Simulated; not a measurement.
# SrTiO3, r2SCAN: a self-consistent calculation at fixed positions

Program: an electronic-structure code (development build), plane waves with its own PAW datasets. The cell is strained, with displaced atoms. It was generated, and needn't be a real material.

## Input

Lengths are in Å, energies in eV and positions fractional. Keys for the starting density, mixing and convergence are left out.

```yaml
crystal:
  lattice:
    - [3.957801, -0.063281, 0.093522]
    - [-0.063281, 3.96242, -0.061924]
    - [0.093522, -0.061924, 3.969328]
  atoms:
    - { symbol: Sr, position: [0.006966, 0.988506, 0.987949] }
    - { symbol: Ti, position: [0.484224, 0.457594, 0.456988] }
    - { symbol: O, position: [0.99008, 0.544707, 0.514091] }
    - { symbol: O, position: [0.424377, 0.980208, 0.532675] }
    - { symbol: O, position: [0.486408, 0.511924, 0.014595] }
kpoints:
  mp_grid: { grid: [5, 5, 5], shift: [0.5, 0.5, 0.5] }
magnetization:
  spin_polarized: true
scf:
  occupations: { method: fermi_dirac }
hamiltonian:
  pseudopotentials: { kind: paw }
  xc: r2scan
basis:
  ecutwfc: 500
```

## Result

- Free energy: -7773.9453 eV per cell, -1554.7891 eV per atom (its zero depends on the PAW datasets)
- Energy extrapolated to zero smearing: -7773.9453 eV per cell
- Valence electrons: 40
- k-points at the start of the run: 63
- Spin: collinear, with every site's spin moment under 0.01 μB

Electrons near each atom are the smooth valence density's integral over a sphere (radii in Å: Sr 1.40, Ti 1.40, O 0.95). The spheres may overlap, only waves up to 11 Å⁻¹ are summed, and the values aren't ionic charges.

| Atom | Electrons |
|---|---|
| Sr 1 | 8.07 |
| Ti 2 | 11.90 |
| O 3 | 5.73 |
| O 4 | 5.74 |
| O 5 | 5.77 |

Long-wave Fourier components of the smooth valence density, as its integral over the cell times exp(-iG·r), in electrons:

| h k l | d, Å | Re | Im |
|---|---|---|---|
| 0 0 1 | 3.965 | -7.28 | -0.79 |
| 0 1 0 | 3.959 | -7.17 | 0.67 |
| 1 0 0 | 3.953 | -6.99 | -3.62 |
| 1 0 1 | 2.867 | 6.21 | 3.98 |
| 0 1 -1 | 2.845 | 6.92 | -2.40 |
| 1 -1 0 | 2.842 | 7.13 | -3.97 |
| 0 1 1 | 2.760 | 5.37 | 3.60 |
| 1 1 0 | 2.755 | 6.91 | 1.07 |
| 1 0 -1 | 2.736 | 5.54 | -0.36 |
| 1 -1 1 | 2.372 | 8.67 | 0.99 |
| 1 1 1 | 2.275 | 8.91 | -3.04 |
| 1 -1 -1 | 2.252 | 7.63 | 6.07 |
| 1 1 -1 | 2.251 | 7.04 | 1.82 |
| 0 0 2 | 1.982 | 14.9 | 0.42 |

This state isn't known to be the ground state.
